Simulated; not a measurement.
# S4Co2Ag2, a composed functional: a self-consistent calculation at fixed positions

Program: an electronic-structure code (development build), plane waves with its own PAW datasets. The cell is a known structure type with other elements put in, at an estimated volume. It was generated, and needn't be a real material.

## Input

Lengths are in Å, energies in eV and positions fractional. Keys for the starting density, mixing and convergence are left out.

```yaml
crystal:
  lattice:
    - [3.93111213, 3.92279086, 0.0]
    - [3.93111213, -3.92279086, 0.0]
    - [3.78461674, 0.0, -4.77157989]
  atoms:
    - { symbol: S, position: [0.998, 0.68, 0.773] }
    - { symbol: S, position: [0.68, 0.998, 0.273] }
    - { symbol: Co, position: [0.6173, 0.3747, 0.989] }
    - { symbol: Co, position: [0.3747, 0.6173, 0.489] }
    - { symbol: S, position: [0.511, 0.275, 0.713] }
    - { symbol: S, position: [0.275, 0.511, 0.213] }
    - { symbol: Ag, position: [0.0947, 0.9053, 0.0] }
    - { symbol: Ag, position: [0.9053, 0.0947, 0.5] }
kpoints:
  mp_grid: { grid: [4, 4, 4], shift: [0.5, 0.5, 0.0] }
magnetization:
  spin_polarized: false
scf:
  occupations: { method: cold, width: 0.168 }
  lower_state_search: "off"
hamiltonian:
  pseudopotentials: { kind: paw }
  xc: { exchange: { slater: 0.13, rpbe: 0.87 }, correlation: pbe }
basis:
  ecutwfc: 420
```

## Result

- Free energy: -28978.6698 eV per cell, -3622.3337 eV per atom (its zero depends on the PAW datasets)
- Energy extrapolated to zero smearing: -28978.6741 eV per cell
- Valence electrons: 96
- k-points at the start of the run: 22
- Spin: not polarised

Electrons near each atom are the smooth valence density's integral over a sphere (radii in Å: S 1.32, Co 1.39, Ag 1.40). The spheres may overlap, only waves up to 11 Å⁻¹ are summed, and the values aren't ionic charges.

| Atom | Electrons |
|---|---|
| S 1 | 5.53 |
| S 2 | 5.53 |
| Co 3 | 17.02 |
| Co 4 | 17.02 |
| S 5 | 5.46 |
| S 6 | 5.46 |
| Ag 7 | 18.21 |
| Ag 8 | 18.21 |

Long-wave Fourier components of the smooth valence density, as its integral over the cell times exp(-iG·r), in electrons:

| h k l | d, Å | Re | Im |
|---|---|---|---|
| 0 1 0 | 4.845 | 2.36 | -0.55 |
| 1 0 0 | 4.845 | 2.36 | -0.55 |
| 0 1 1 | 4.755 | 0.84 | -3.54 |
| 1 0 1 | 4.755 | -0.84 | 3.54 |
| 1 -1 0 | 3.923 | 9.85 | 0.00 |
| 1 1 0 | 3.080 | 49.9 | 11.4 |
| 1 -1 1 | 3.030 | 11.5 | -48.2 |
| 1 -1 -1 | 3.030 | -11.5 | -48.2 |
| 1 1 2 | 2.989 | 51.8 | -5.38 |
| 0 1 -1 | 2.786 | -1.93 | -1.08 |
| 1 0 -1 | 2.786 | 1.93 | 1.08 |
| 0 2 1 | 2.776 | -1.58 | 37.6 |
| 2 0 1 | 2.776 | 1.58 | -37.6 |
| 0 1 2 | 2.735 | 2.03 | -1.45 |

This state isn't known to be the ground state.
